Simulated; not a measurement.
# CoF3Cs, PBE +U: a self-consistent calculation at fixed positions

Program: an electronic-structure code (development build), plane waves with its own PAW datasets. The cell is a known structure type with other elements put in, at an estimated volume. It was generated, and needn't be a real material.

## Input

Lengths are in Å, energies in eV and positions fractional. Keys for the starting density, mixing and convergence are left out.

```yaml
crystal:
  lattice:
    - [4.13927496, 0.0, 0.0]
    - [0.0, 4.13927496, 0.0]
    - [0.0, 0.0, 4.13927496]
  atoms:
    - { symbol: Co, position: [0.0, 0.0, 0.0], spin: 3.0 }
    - { symbol: F, position: [0.5, 0.0, 0.0] }
    - { symbol: F, position: [0.0, 0.5, 0.0] }
    - { symbol: F, position: [0.0, 0.0, 0.5] }
    - { symbol: Cs, position: [0.5, 0.5, 0.5] }
kpoints:
  mp_grid: { grid: [4, 4, 4], shift: [0.5, 0.5, 0.5] }
magnetization:
  spin_polarized: true
scf:
  occupations: { method: fermi_dirac, width: 0.0343 }
hamiltonian:
  pseudopotentials: { kind: paw }
  xc: pbe
  hubbard:
    projectors: all-electron-ortho-atomic
    sites: [{ species: Co, l: d, u_eff: 2.27 }]
basis:
  ecutwfc: 420
```

## Result

- Free energy: -13223.6819 eV per cell, -2644.7364 eV per atom (its zero depends on the PAW datasets)
- Energy extrapolated to zero smearing: -13223.6819 eV per cell
- Valence electrons: 47
- k-points at the start of the run: 32 (the crystal's symmetry wasn't imposed)
- Spin: collinear
- Total spin moment of the cell: about 3.0 μB

Electrons near each atom are the smooth valence density's integral over a sphere (radii in Å: Co 1.39, F 0.96, Cs 1.40). The spheres may overlap, only waves up to 11 Å⁻¹ are summed, and the values aren't ionic charges. The spin moments are the program's own, from other spheres that don't overlap.

| Atom | Electrons | Spin moment, μB |
|---|---|---|
| Co 1 | 16.27 | 2.62 |
| F 2 | 6.73 | 0.06 |
| F 3 | 6.73 | 0.06 |
| F 4 | 6.73 | 0.06 |
| Cs 5 | 6.78 | 0.00 |

Eigenvalues of the Hubbard occupation matrices (spin up; spin down):

- Co 1 3d: 1.00 1.00 1.00 1.00 1.00; 0.04 0.10 0.10 1.00 1.00

Long-wave Fourier components of the smooth valence density, as the integral over the cell of the density times exp(-iG·r), in electrons:

| h k l | d, Å | Re | Im |
|---|---|---|---|
| 0 0 1 | 4.139 | 15.3 | 0.00 |
| 0 1 0 | 4.139 | 15.3 | 0.00 |
| 1 0 0 | 4.139 | 15.3 | 0.00 |
| 0 1 1 | 2.927 | 9.68 | 0.00 |
| 0 1 -1 | 2.927 | 9.62 | 0.00 |
| 1 0 1 | 2.927 | 9.68 | 0.00 |
| 1 0 -1 | 2.927 | 9.62 | 0.00 |
| 1 1 0 | 2.927 | 9.68 | 0.00 |
| 1 -1 0 | 2.927 | 9.62 | 0.00 |
| 1 1 1 | 2.390 | -4.83 | 0.00 |
| 1 1 -1 | 2.390 | -4.87 | 0.00 |
| 1 -1 1 | 2.390 | -4.87 | 0.00 |
| 1 -1 -1 | 2.390 | -4.87 | 0.00 |
| 0 0 2 | 2.070 | 23.1 | 0.00 |

This state isn't known to be the ground state.
